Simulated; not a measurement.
# Au4Lu4, PBE: a self-consistent calculation at fixed positions

Program: an electronic-structure code (development build), plane waves with its own PAW datasets. The cell is strained, with displaced atoms. It was generated, and needn't be a real material.

## Input

Lengths are in Å, energies in eV and positions fractional. Keys for the starting density, mixing and convergence are left out.

```yaml
crystal:
  lattice:
    - [6.914273, 3.439565, -0.046258]
    - [-0.010587, 6.900305, -0.074543]
    - [-0.004493, -0.037271, 3.430602]
  atoms:
    - { symbol: Au, position: [0.994029, 0.944011, 0.033861] }
    - { symbol: Au, position: [0.010639, 0.533813, 0.97489] }
    - { symbol: Au, position: [0.484179, 0.271975, 0.027567] }
    - { symbol: Au, position: [0.475099, 0.781284, 0.04916] }
    - { symbol: Lu, position: [0.23229, 0.134136, 0.529472] }
    - { symbol: Lu, position: [0.248594, 0.637483, 0.472567] }
    - { symbol: Lu, position: [0.732061, 0.430144, 0.430767] }
    - { symbol: Lu, position: [0.761662, 0.903726, 0.474438] }
kpoints:
  mp_grid: { grid: [3, 3, 5], shift: [0.0, 0.5, 0.5] }
magnetization:
  spin_polarized: false
scf:
  occupations: { method: fermi_dirac }
  lower_state_search: "off"
hamiltonian:
  pseudopotentials: { kind: paw }
  xc: pbe
basis:
  ecutwfc: 420
```

## Result

- Free energy: -111531.9203 eV per cell, -13941.4900 eV per atom (its zero depends on the PAW datasets)
- Energy extrapolated to zero smearing: -111531.8438 eV per cell
- Valence electrons: 176
- k-points at the start of the run: 23
- Spin: not polarised

Electrons near each atom are the smooth valence density's integral over a sphere (radii in Å: Au 1.40, Lu 1.40). The spheres may overlap, only waves up to 11 Å⁻¹ are summed, and the values aren't ionic charges.

| Atom | Electrons |
|---|---|
| Au 1 | 18.19 |
| Au 2 | 18.04 |
| Au 3 | 17.95 |
| Au 4 | 18.03 |
| Lu 5 | 22.89 |
| Lu 6 | 23.15 |
| Lu 7 | 22.88 |
| Lu 8 | 23.14 |

Long-wave Fourier components of the smooth valence density, as its integral over the cell times exp(-iG·r), in electrons:

| h k l | d, Å | Re | Im |
|---|---|---|---|
| 1 0 0 | 6.920 | 2.10 | -4.97 |
| 0 1 0 | 6.182 | -1.19 | 12.7 |
| 1 1 0 | 6.167 | 1.70 | 9.33 |
| 1 -1 0 | 3.840 | 4.84 | -8.78 |
| 2 1 0 | 3.829 | -6.29 | 10.6 |
| 2 0 0 | 3.460 | -21.5 | 0.05 |
| 1 2 0 | 3.450 | -22.2 | 18.1 |
| 0 0 1 | 3.430 | -20.3 | -17.5 |
| 0 2 0 | 3.091 | 10.0 | 5.88 |
| 2 2 0 | 3.083 | -21.0 | 7.83 |
| 1 0 -1 | 3.076 | -10.8 | -7.91 |
| 1 0 1 | 3.070 | 8.62 | 4.07 |
| 1 1 -1 | 3.024 | -1.00 | 18.8 |
| 0 1 -1 | 3.023 | -5.20 | -1.20 |

This state isn't known to be the ground state.
